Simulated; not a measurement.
# Tm4Cd2C2O6, PBE: a self-consistent calculation at fixed positions

Program: an electronic-structure code (development build), plane waves with its own PAW datasets. The cell is a stack of two films. It was generated, and needn't be a real material.

## Input

Lengths are in Å, energies in eV and positions fractional. Keys for the starting density, mixing and convergence are left out.

```yaml
crystal:
  lattice:
    - [4.099729, -0.000523, 0.000351]
    - [2.049407, 3.550414, -2.4e-05]
    - [0.001314, -0.000861, 15.343599]
  atoms:
    - { symbol: Tm, position: [0.874287, 0.322434, 0.191769] }
    - { symbol: Tm, position: [0.940518, 0.307055, 0.439342] }
    - { symbol: Tm, position: [0.193677, 0.692237, 0.065017] }
    - { symbol: Tm, position: [0.201961, 0.660866, 0.307138] }
    - { symbol: Cd, position: [0.153627, 0.853449, 0.690165] }
    - { symbol: Cd, position: [0.868139, 0.519699, 0.925649] }
    - { symbol: C, position: [0.876259, 0.497884, 0.575228] }
    - { symbol: C, position: [0.541481, 0.142757, 0.81623] }
    - { symbol: O, position: [0.302628, 0.510577, 0.576153] }
    - { symbol: O, position: [0.348391, 0.023801, 0.573519] }
    - { symbol: O, position: [0.824613, 0.045037, 0.572124] }
    - { symbol: O, position: [0.997628, 0.18064, 0.818064] }
    - { symbol: O, position: [0.992412, 0.697079, 0.802161] }
    - { symbol: O, position: [0.516337, 0.699568, 0.803447] }
kpoints:
  mp_grid: { grid: [5, 5, 2], shift: [0.0, 0.0, 0.5] }
magnetization:
  spin_polarized: false
scf:
  occupations: { method: gaussian, width: 0.048 }
  lower_state_search: "off"
hamiltonian:
  pseudopotentials: { kind: paw }
  xc: pbe
basis:
  ecutwfc: 420
```

## Result

- Free energy: -72028.3071 eV per cell, -5144.8791 eV per atom (its zero depends on the PAW datasets)
- Energy extrapolated to zero smearing: -72028.2606 eV per cell
- Valence electrons: 176
- k-points at the start of the run: 25
- Spin: not polarised

Electrons near each atom are the smooth valence density's integral over a sphere (radii in Å: Tm 1.40, Cd 1.40, C 1.06, O 0.95). The spheres may overlap, only waves up to 11 Å⁻¹ are summed, and the values aren't ionic charges.

| Atom | Electrons |
|---|---|
| Tm 1 | 21.09 |
| Tm 2 | 21.05 |
| Tm 3 | 20.95 |
| Tm 4 | 21.07 |
| Cd 5 | 19.05 |
| Cd 6 | 18.98 |
| C 7 | 3.39 |
| C 8 | 3.16 |
| O 9 | 5.45 |
| O 10 | 5.43 |
| O 11 | 5.45 |
| O 12 | 5.50 |
| O 13 | 5.53 |
| O 14 | 5.47 |

Long-wave Fourier components of the smooth valence density, as its integral over the cell times exp(-iG·r), in electrons:

| h k l | d, Å | Re | Im |
|---|---|---|---|
| 0 0 1 | 15.344 | -1.25 | -2.51 |
| 0 0 2 | 7.672 | -7.31 | -1.46 |
| 0 0 3 | 5.114 | -3.92 | 2.27 |
| 0 0 4 | 3.836 | -3.02 | -3.75 |
| 1 0 0 | 3.551 | 59.7 | -16.1 |
| 0 1 0 | 3.551 | -32.2 | 13.7 |
| 1 1 0 | 3.550 | 33.8 | -19.1 |
| 1 0 1 | 3.460 | -1.57 | -3.80 |
| 0 1 -1 | 3.459 | -3.10 | -4.68 |
| 1 0 -1 | 3.459 | 2.03 | 16.1 |
| 0 1 1 | 3.459 | -31.1 | 40.8 |
| 1 1 1 | 3.459 | -4.63 | -7.56 |
| 1 1 -1 | 3.459 | -6.50 | 16.2 |
| 1 0 2 | 3.223 | -15.4 | 15.7 |

This state isn't known to be the ground state.
